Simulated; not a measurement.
# O4Yb2H2, r2SCAN: a self-consistent calculation at fixed positions

Program: an electronic-structure code (development build), plane waves with its own PAW datasets. The cell is strained, with displaced atoms. It was generated, and needn't be a real material.

## Input

Lengths are in Å, energies in eV and positions fractional. Keys for the starting density, mixing and convergence are left out.

```yaml
crystal:
  lattice:
    - [5.888176, 0.153306, -0.160557]
    - [0.093498, 3.650461, 0.008047]
    - [-1.5259, -0.0278, 4.21852]
  atoms:
    - { symbol: O, position: [0.5685, 0.745045, 0.751345] }
    - { symbol: O, position: [0.428594, 0.24988, 0.254933] }
    - { symbol: Yb, position: [0.189401, 0.744531, 0.331059] }
    - { symbol: Yb, position: [0.811319, 0.242256, 0.670393] }
    - { symbol: O, position: [0.060817, 0.745619, 0.770343] }
    - { symbol: O, position: [0.940541, 0.251698, 0.23162] }
    - { symbol: H, position: [0.580378, 0.748928, 0.979222] }
    - { symbol: H, position: [0.424545, 0.250422, 0.015733] }
kpoints:
  mp_grid: { grid: [4, 5, 4], shift: [0.0, 0.5, 0.0] }
magnetization:
  spin_polarized: false
scf:
  occupations: { method: gaussian, width: 0.0211 }
  lower_state_search: standard
hamiltonian:
  pseudopotentials: { kind: paw }
  xc: r2scan
basis:
  ecutwfc: 500
```

## Result

- Free energy: -29926.5495 eV per cell, -3740.8187 eV per atom (its zero depends on the PAW datasets)
- Energy extrapolated to zero smearing: -29926.5467 eV per cell
- Valence electrons: 74
- k-points at the start of the run: 42
- Spin: not polarised

Electrons near each atom are the smooth valence density's integral over a sphere (radii in Å: O 0.95, Yb 1.40, H 0.66). The spheres may overlap, only waves up to 11 Å⁻¹ are summed, and the values aren't ionic charges.

| Atom | Electrons |
|---|---|
| O 1 | 5.86 |
| O 2 | 5.80 |
| Yb 3 | 22.02 |
| Yb 4 | 22.02 |
| O 5 | 5.69 |
| O 6 | 5.69 |
| H 7 | 0.98 |
| H 8 | 0.83 |

Long-wave Fourier components of the smooth valence density, as the integral over the cell of the density times exp(-iG·r), in electrons:

| h k l | d, Å | Re | Im |
|---|---|---|---|
| 1 0 0 | 5.477 | 14.6 | -0.15 |
| 0 0 1 | 4.175 | -15.9 | 0.11 |
| 1 0 -1 | 4.127 | 24.9 | 0.22 |
| 0 1 0 | 3.647 | -0.09 | 0.02 |
| 1 1 0 | 3.108 | 30.1 | 1.13 |
| 1 -1 0 | 2.967 | -29.2 | 1.33 |
| 1 0 1 | 2.855 | -31.9 | 0.20 |
| 2 0 -1 | 2.809 | 18.4 | -0.27 |
| 1 1 -1 | 2.776 | -24.0 | -1.30 |
| 0 1 1 | 2.756 | 9.65 | 1.02 |
| 2 0 0 | 2.739 | -10.1 | 0.12 |
| 0 1 -1 | 2.738 | -9.88 | -0.82 |
| 1 -1 -1 | 2.691 | 23.8 | -0.80 |
| 1 1 1 | 2.282 | -3.52 | -0.09 |

This state isn't known to be the ground state.
